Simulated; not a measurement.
# B13N2, r2SCAN: a self-consistent calculation at fixed positions

Program: an electronic-structure code (development build), plane waves with its own PAW datasets. The cell matches entry 2016168 of the Crystallography Open Database, at 0.962 times its volume per atom.

## Input

Lengths are in Å, energies in eV and positions fractional. Keys for the starting density, mixing and convergence are left out.

```yaml
crystal:
  lattice:
    - [2.68798002, 1.55188997, 4.03607688]
    - [-2.68796027, 1.55188997, 4.03607688]
    - [-9.87e-06, -3.10377995, 4.03607688]
  atoms:
    - { symbol: B, position: [0.2096, 0.6921, 0.2096] }
    - { symbol: B, position: [0.2096, 0.2096, 0.6921] }
    - { symbol: B, position: [0.6921, 0.2096, 0.2096] }
    - { symbol: B, position: [0.7904, 0.3079, 0.7904] }
    - { symbol: B, position: [0.3079, 0.7904, 0.7904] }
    - { symbol: B, position: [0.7904, 0.7904, 0.3079] }
    - { symbol: B, position: [0.0032, 0.6439, 0.0031] }
    - { symbol: B, position: [0.0031, 0.0032, 0.6439] }
    - { symbol: B, position: [0.6439, 0.0031, 0.0032] }
    - { symbol: B, position: [0.9969, 0.3561, 0.9968] }
    - { symbol: B, position: [0.3561, 0.9968, 0.9969] }
    - { symbol: B, position: [0.9968, 0.9969, 0.3561] }
    - { symbol: "N", position: [0.3744, 0.3744, 0.3744] }
    - { symbol: "N", position: [0.6256, 0.6256, 0.6256] }
    - { symbol: B, position: [0.5, 0.5, 0.5] }
kpoints:
  mp_grid: { grid: [4, 4, 4], shift: [0.0, 0.0, 0.0] }
magnetization:
  spin_polarized: false
scf:
  occupations: { method: fermi_dirac }
  lower_state_search: "off"
hamiltonian:
  pseudopotentials: { kind: paw }
  xc: r2scan
basis:
  ecutwfc: 500
```

## Result

- Free energy: -2803.9948 eV per cell, -186.9330 eV per atom (its zero depends on the PAW datasets)
- Energy extrapolated to zero smearing: -2803.9577 eV per cell
- Valence electrons: 49
- k-points at the start of the run: 24
- Spin: not polarised

Electrons near each atom are the smooth valence density's integral over a sphere (radii in Å: B 1.15, N 1.02). The spheres may overlap, only waves up to 11 Å⁻¹ are summed, and the values aren't ionic charges.

| Atom | Electrons |
|---|---|
| B 1 | 3.94 |
| B 2 | 3.94 |
| B 3 | 3.94 |
| B 4 | 3.94 |
| B 5 | 3.94 |
| B 6 | 3.94 |
| B 7 | 3.74 |
| B 8 | 3.74 |
| B 9 | 3.74 |
| B 10 | 3.74 |
| B 11 | 3.74 |
| B 12 | 3.74 |
| N 13 | 5.59 |
| N 14 | 5.59 |
| B 15 | 3.46 |

Long-wave Fourier components of the smooth valence density, as its integral over the cell times exp(-iG·r), in electrons:

| h k l | d, Å | Re | Im |
|---|---|---|---|
| 1 0 0 | 4.346 | -1.12 | 0.00 |
| 0 0 1 | 4.346 | -1.12 | 0.00 |
| 0 1 0 | 4.346 | -1.12 | 0.00 |
| 1 1 1 | 4.036 | 5.68 | 0.00 |
| 0 1 1 | 3.691 | 3.43 | 0.00 |
| 1 0 1 | 3.691 | 3.43 | 0.00 |
| 1 1 0 | 3.691 | 3.43 | 0.00 |
| 1 -1 0 | 2.688 | 4.04 | 0.00 |
| 1 0 -1 | 2.688 | 4.04 | 0.00 |
| 0 1 -1 | 2.688 | 4.04 | 0.00 |
| 2 1 1 | 2.538 | -9.04 | 0.00 |
| 1 2 1 | 2.538 | -9.04 | 0.00 |
| 1 1 2 | 2.538 | -9.04 | 0.00 |
| 1 -1 -1 | 2.286 | -9.30 | 0.00 |

This state isn't known to be the ground state.
